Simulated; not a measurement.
# Ni4C4O12, PBE +U: a self-consistent calculation at fixed positions

Program: an electronic-structure code (development build), plane waves with its own PAW datasets. The cell is a known structure type with other elements put in, at an estimated volume. It was generated, and needn't be a real material.

## Input

Lengths are in Å, energies in eV and positions fractional. Keys for the starting density, mixing and convergence are left out.

```yaml
crystal:
  lattice:
    - [4.6401147, 8.03689117, 0.0]
    - [-2.32005735, 4.01844559, 0.0]
    - [0.0, -2.67896671, 5.07693533]
  atoms:
    - { symbol: Ni, position: [0.0, 0.0, 0.0], spin: 2.0 }
    - { symbol: Ni, position: [0.5, 0.0, 0.0], spin: 2.0 }
    - { symbol: Ni, position: [0.25, 0.5, 0.5], spin: -2.0 }
    - { symbol: Ni, position: [0.75, 0.5, 0.5], spin: -2.0 }
    - { symbol: C, position: [0.125, 0.25, 0.75], spin: 0.0 }
    - { symbol: C, position: [0.625, 0.25, 0.75], spin: 0.0 }
    - { symbol: C, position: [0.375, 0.75, 0.25], spin: 0.0 }
    - { symbol: C, position: [0.875, 0.75, 0.25], spin: 0.0 }
    - { symbol: O, position: [0.262135, 0.97573, 0.75], spin: 0.0 }
    - { symbol: O, position: [0.762135, 0.97573, 0.75], spin: 0.0 }
    - { symbol: O, position: [0.125, 0.52427, 0.75], spin: 0.0 }
    - { symbol: O, position: [0.625, 0.52427, 0.75], spin: 0.0 }
    - { symbol: O, position: [0.487865, 0.25, 0.75], spin: 0.0 }
    - { symbol: O, position: [0.987865, 0.25, 0.75], spin: 0.0 }
    - { symbol: O, position: [0.237865, 0.02427, 0.25], spin: 0.0 }
    - { symbol: O, position: [0.737865, 0.02427, 0.25], spin: 0.0 }
    - { symbol: O, position: [0.375, 0.47573, 0.25], spin: 0.0 }
    - { symbol: O, position: [0.875, 0.47573, 0.25], spin: 0.0 }
    - { symbol: O, position: [0.012135, 0.75, 0.25], spin: 0.0 }
    - { symbol: O, position: [0.512135, 0.75, 0.25], spin: 0.0 }
kpoints:
  mp_grid: { grid: [3, 5, 4], shift: [0.0, 0.5, 0.0] }
magnetization:
  spin_polarized: true
scf:
  occupations: { method: fermi_dirac, width: 0.041 }
hamiltonian:
  pseudopotentials: { kind: paw }
  xc: pbe
  hubbard:
    projectors: all-electron-ortho-atomic
    sites: [{ species: Ni, l: d, u_eff: 3.41 }]
basis:
  ecutwfc: 420
```

## Result

- Free energy: -31161.8601 eV per cell, -1558.0930 eV per atom (its zero depends on the PAW datasets)
- Energy extrapolated to zero smearing: -31161.8601 eV per cell
- Valence electrons: 160
- k-points at the start of the run: 31
- Spin: collinear
- Total spin moment of the cell: about 0.0 μB

Electrons near each atom are the smooth valence density's integral over a sphere (radii in Å: Ni 1.38, C 1.06, O 0.95). The spheres may overlap, only waves up to 11 Å⁻¹ are summed, and the values aren't ionic charges. The spin moments are the program's own, from other spheres that don't overlap.

| Atom | Electrons | Spin moment, μB |
|---|---|---|
| Ni 1 | 17.28 | 1.68 |
| Ni 2 | 17.28 | 1.68 |
| Ni 3 | 17.28 | -1.68 |
| Ni 4 | 17.28 | -1.68 |
| C 5 | 6.10 | 0.00 |
| C 6 | 6.10 | 0.00 |
| C 7 | 6.10 | 0.00 |
| C 8 | 6.10 | 0.00 |
| O 9 | 6.00 | 0.00 |
| O 10 | 6.00 | 0.00 |
| O 11 | 6.00 | 0.00 |
| O 12 | 6.00 | 0.00 |
| O 13 | 6.00 | 0.00 |
| O 14 | 6.00 | 0.00 |
| O 15 | 6.00 | 0.00 |
| O 16 | 6.00 | 0.00 |
| O 17 | 6.00 | 0.00 |
| O 18 | 6.00 | 0.00 |
| O 19 | 6.00 | 0.00 |
| O 20 | 6.00 | 0.00 |

Long-wave Fourier components of the smooth valence density, as its integral over the cell times exp(-iG·r), in electrons:

| h k l | d, Å | Re | Im |
|---|---|---|---|
| 0 1 -1 | 3.554 | 34.5 | 0.00 |
| 2 0 -1 | 3.554 | 34.5 | 0.00 |
| 2 1 0 | 3.554 | 34.5 | 0.00 |
| 0 1 1 | 2.764 | 70.5 | 0.00 |
| 2 0 1 | 2.764 | 70.5 | 0.00 |
| 2 1 -2 | 2.764 | 70.5 | 0.00 |
| 0 0 2 | 2.538 | -4.70 | 0.00 |
| 2 -1 0 | 2.320 | 34.0 | 0.00 |
| 2 2 -1 | 2.320 | 34.0 | 0.00 |
| 4 1 -1 | 2.320 | 34.0 | 0.00 |
| 2 -1 1 | 2.110 | -29.6 | 0.00 |
| 2 -1 -1 | 2.110 | 29.6 | 0.00 |
| 2 2 -2 | 2.110 | 29.6 | 0.00 |
| 4 1 -2 | 2.110 | -29.6 | 0.00 |

This state isn't known to be the ground state.
